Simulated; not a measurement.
# Nb2O10P2, LDA: a self-consistent calculation at fixed positions

Program: an electronic-structure code (development build), plane waves with its own PAW datasets. The cell matches entry 1517726 of the Crystallography Open Database, at 0.981 times its volume per atom.

## Input

Lengths are in Å, energies in eV and positions fractional. Keys for the starting density, mixing and convergence are left out.

```yaml
crystal:
  lattice:
    - [6.3630307, 0.0, 0.0]
    - [0.0, 6.3630307, 0.0]
    - [0.0, 0.0, 4.09513977]
  atoms:
    - { symbol: Nb, position: [0.25, 0.25, 0.7813] }
    - { symbol: Nb, position: [0.75, 0.75, 0.2187] }
    - { symbol: O, position: [0.25, 0.25, 0.2049] }
    - { symbol: O, position: [0.75, 0.75, 0.7951] }
    - { symbol: P, position: [0.25, 0.75, 0.5] }
    - { symbol: P, position: [0.75, 0.25, 0.5] }
    - { symbol: O, position: [0.75, 0.4444, 0.2875] }
    - { symbol: O, position: [0.0556, 0.75, 0.2875] }
    - { symbol: O, position: [0.75, 0.0556, 0.2875] }
    - { symbol: O, position: [0.4444, 0.75, 0.2875] }
    - { symbol: O, position: [0.25, 0.5556, 0.7125] }
    - { symbol: O, position: [0.5556, 0.25, 0.7125] }
    - { symbol: O, position: [0.25, 0.9444, 0.7125] }
    - { symbol: O, position: [0.9444, 0.25, 0.7125] }
kpoints:
  mp_grid: { grid: [3, 3, 5], shift: [0.0, 0.0, 0.0] }
magnetization:
  spin_polarized: false
scf:
  occupations: { method: fermi_dirac }
  lower_state_search: "off"
hamiltonian:
  pseudopotentials: { kind: paw }
  xc: lda
basis:
  ecutwfc: 420
```

## Result

- Free energy: -15899.9076 eV per cell, -1135.7077 eV per atom (its zero depends on the PAW datasets)
- Energy extrapolated to zero smearing: -15899.9076 eV per cell
- Valence electrons: 96
- k-points at the start of the run: 9
- Spin: not polarised

Electrons near each atom are the smooth valence density's integral over a sphere (radii in Å: Nb 1.40, O 0.95, P 1.39). The spheres may overlap, only waves up to 11 Å⁻¹ are summed, and the values aren't ionic charges.

| Atom | Electrons |
|---|---|
| Nb 1 | 12.40 |
| Nb 2 | 12.40 |
| O 3 | 5.75 |
| O 4 | 5.75 |
| P 5 | 10.24 |
| P 6 | 10.24 |
| O 7 | 5.96 |
| O 8 | 5.96 |
| O 9 | 5.96 |
| O 10 | 5.96 |
| O 11 | 5.96 |
| O 12 | 5.96 |
| O 13 | 5.96 |
| O 14 | 5.96 |

Long-wave Fourier components of the smooth valence density, as its integral over the cell times exp(-iG·r), in electrons:

| h k l | d, Å | Re | Im |
|---|---|---|---|
| 1 1 0 | 4.499 | -8.67 | 0.00 |
| 1 -1 0 | 4.499 | 8.67 | 0.00 |
| 0 0 1 | 4.095 | -8.33 | 0.00 |
| 0 1 1 | 3.444 | 17.8 | 0.00 |
| 0 1 -1 | 3.444 | -17.8 | 0.00 |
| 1 0 1 | 3.444 | 17.8 | 0.00 |
| 1 0 -1 | 3.444 | -17.8 | 0.00 |
| 0 2 0 | 3.182 | -30.9 | 0.00 |
| 2 0 0 | 3.182 | -30.9 | 0.00 |
| 1 1 1 | 3.029 | -11.1 | 0.00 |
| 1 1 -1 | 3.029 | -11.1 | 0.00 |
| 1 -1 1 | 3.029 | 11.1 | 0.00 |
| 1 -1 -1 | 3.029 | 11.1 | 0.00 |
| 0 2 1 | 2.512 | -1.65 | 0.00 |

This state isn't known to be the ground state.
